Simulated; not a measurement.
# Sr2Ag2As2In4Sb4, PBE: a self-consistent calculation at fixed positions

Program: an electronic-structure code (development build), plane waves with its own PAW datasets. The cell is a stack of two films. It was generated, and needn't be a real material.

## Input

Lengths are in Å, energies in eV and positions fractional. Keys for the starting density, mixing and convergence are left out.

```yaml
crystal:
  lattice:
    - [4.415065, 0.070754, -0.020875]
    - [-2.146258, 3.81493, -0.021904]
    - [-0.111313, -0.199139, 23.411713]
  atoms:
    - { symbol: Sr, position: [0.377491, 0.804427, 0.207796] }
    - { symbol: Sr, position: [0.392276, 0.795082, 0.038283] }
    - { symbol: Ag, position: [0.745108, 0.490201, 0.13052] }
    - { symbol: Ag, position: [0.063444, 0.123913, 0.290745] }
    - { symbol: As, position: [0.727989, 0.46174, 0.298038] }
    - { symbol: As, position: [0.065431, 0.152143, 0.120725] }
    - { symbol: In, position: [0.532969, 0.402116, 0.415763] }
    - { symbol: In, position: [0.880837, 0.034083, 0.572849] }
    - { symbol: In, position: [0.199755, 0.752278, 0.72827] }
    - { symbol: In, position: [0.544604, 0.384462, 0.886786] }
    - { symbol: Sb, position: [0.889984, 0.106755, 0.457086] }
    - { symbol: Sb, position: [0.171865, 0.722705, 0.613064] }
    - { symbol: Sb, position: [0.533528, 0.416015, 0.765476] }
    - { symbol: Sb, position: [0.866147, 0.091668, 0.918414] }
kpoints:
  mp_grid: { grid: [5, 5, 1], shift: [0.0, 0.0, 0.0] }
magnetization:
  spin_polarized: false
scf:
  occupations: { method: fermi_dirac }
  lower_state_search: "off"
hamiltonian:
  pseudopotentials: { kind: paw }
  xc: pbe
basis:
  ecutwfc: 420
```

## Result

- Free energy: -80313.3989 eV per cell, -5736.6714 eV per atom (its zero depends on the PAW datasets)
- Energy extrapolated to zero smearing: -80313.3654 eV per cell
- Valence electrons: 200
- k-points at the start of the run: 13
- Spin: not polarised

Electrons near each atom are the smooth valence density's integral over a sphere (radii in Å: Sr 1.40, Ag 1.40, As 1.40, In 1.40, Sb 1.40). The spheres may overlap, only waves up to 11 Å⁻¹ are summed, and the values aren't ionic charges.

| Atom | Electrons |
|---|---|
| Sr 1 | 8.10 |
| Sr 2 | 8.02 |
| Ag 3 | 18.27 |
| Ag 4 | 18.19 |
| As 5 | 14.12 |
| As 6 | 14.25 |
| In 7 | 11.53 |
| In 8 | 11.67 |
| In 9 | 11.66 |
| In 10 | 11.68 |
| Sb 11 | 13.30 |
| Sb 12 | 13.36 |
| Sb 13 | 13.30 |
| Sb 14 | 13.37 |

Long-wave Fourier components of the smooth valence density, as its integral over the cell times exp(-iG·r), in electrons:

| h k l | d, Å | Re | Im |
|---|---|---|---|
| 0 0 1 | 23.409 | 0.74 | -20.2 |
| 0 0 2 | 11.704 | -17.0 | -6.47 |
| 0 0 3 | 7.803 | -8.59 | 1.15 |
| 0 0 4 | 5.852 | -18.2 | -3.94 |
| 0 0 5 | 4.682 | -34.0 | 14.4 |
| 0 0 6 | 3.901 | -48.5 | 48.5 |
| 1 0 0 | 3.882 | 15.1 | 17.6 |
| 0 1 0 | 3.848 | -3.94 | -23.6 |
| 1 0 -1 | 3.840 | -27.8 | 18.2 |
| 1 0 1 | 3.820 | 2.21 | -10.9 |
| 0 1 -1 | 3.808 | 11.6 | -3.53 |
| 0 1 1 | 3.787 | -28.7 | -4.35 |
| 1 -1 0 | 3.777 | 20.9 | -7.87 |
| 1 -1 1 | 3.729 | -0.35 | -21.5 |

This state isn't known to be the ground state.
